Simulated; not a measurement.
# Br8Na2Ti3, a composed functional: a self-consistent calculation at fixed positions

Program: an electronic-structure code (development build), plane waves with its own PAW datasets. The cell is a known structure type with other elements put in, then strained and with its atoms displaced. It was generated, and needn't be a real material.

## Input

Lengths are in Å, energies in eV and positions fractional. Keys for the starting density, mixing and convergence are left out.

```yaml
crystal:
  lattice:
    - [7.179, -0.063245, 0.056129]
    - [-3.644272, 6.378261, -0.034706]
    - [-3.5534, 2.139742, 6.991544]
  atoms:
    - { symbol: Br, position: [0.44324, 0.597724, 0.245999] }
    - { symbol: Br, position: [0.03993, 0.861967, 0.796325] }
    - { symbol: Br, position: [0.119842, 0.428131, 0.800841] }
    - { symbol: Br, position: [0.579086, 0.913414, 0.758413] }
    - { symbol: Na, position: [0.183201, 0.850547, 0.46502] }
    - { symbol: Na, position: [0.821971, 0.158691, 0.499926] }
    - { symbol: Br, position: [0.596076, 0.373331, 0.825188] }
    - { symbol: Br, position: [0.884296, 0.561579, 0.199037] }
    - { symbol: Br, position: [0.395724, 0.088384, 0.22503] }
    - { symbol: Br, position: [0.911846, 0.11057, 0.214157] }
    - { symbol: Ti, position: [0.492774, 0.971352, 0.99421] }
    - { symbol: Ti, position: [0.057697, 0.526161, 0.004828] }
    - { symbol: Ti, position: [0.477354, 0.510906, 0.025995] }
kpoints:
  mp_grid: { grid: [3, 3, 3], shift: [0.5, 0.5, 0.0] }
magnetization:
  spin_polarized: false
scf:
  occupations: { method: cold, width: 0.0267 }
  lower_state_search: "off"
hamiltonian:
  pseudopotentials: { kind: paw }
  xc:
    exchange: { pbe: { weight: 1.0, kappa: 0.968, mu: 0.1948 } }
    correlation: pbesol
basis:
  ecutwfc: 420
```

## Result

- Free energy: -32703.0285 eV per cell, -2515.6176 eV per atom (its zero depends on the PAW datasets)
- Energy extrapolated to zero smearing: -32703.0285 eV per cell
- Valence electrons: 110
- k-points at the start of the run: 14
- Spin: not polarised

Electrons near each atom are the smooth valence density's integral over a sphere (radii in Å: Br 1.40, Na 1.40, Ti 1.40). The spheres may overlap, only waves up to 11 Å⁻¹ are summed, and the values aren't ionic charges.

| Atom | Electrons |
|---|---|
| Br 1 | 6.34 |
| Br 2 | 6.24 |
| Br 3 | 6.33 |
| Br 4 | 6.21 |
| Na 5 | 8.36 |
| Na 6 | 8.29 |
| Br 7 | 6.19 |
| Br 8 | 6.24 |
| Br 9 | 6.20 |
| Br 10 | 6.18 |
| Ti 11 | 10.89 |
| Ti 12 | 11.23 |
| Ti 13 | 11.17 |

Long-wave Fourier components of the smooth valence density, as its integral over the cell times exp(-iG·r), in electrons:

| h k l | d, Å | Re | Im |
|---|---|---|---|
| 0 0 1 | 7.021 | 26.7 | -4.20 |
| 0 1 0 | 6.079 | -2.46 | 3.54 |
| 1 -1 -1 | 6.007 | -1.21 | 5.32 |
| 1 0 0 | 5.969 | -4.86 | -3.81 |
| 1 -1 0 | 5.438 | -18.9 | 4.51 |
| 0 1 1 | 5.431 | -21.5 | 4.70 |
| 1 0 -1 | 5.315 | -13.5 | -5.55 |
| 0 1 -1 | 4.056 | -18.3 | 1.32 |
| 1 0 1 | 4.039 | -15.0 | -3.07 |
| 1 -1 -2 | 4.010 | -20.0 | 6.98 |
| 1 -2 -1 | 3.673 | 7.83 | -1.58 |
| 1 1 0 | 3.617 | 6.64 | 3.10 |
| 2 -1 -1 | 3.589 | 8.13 | -6.49 |
| 1 -1 1 | 3.525 | -2.47 | 0.42 |

This state isn't known to be the ground state.
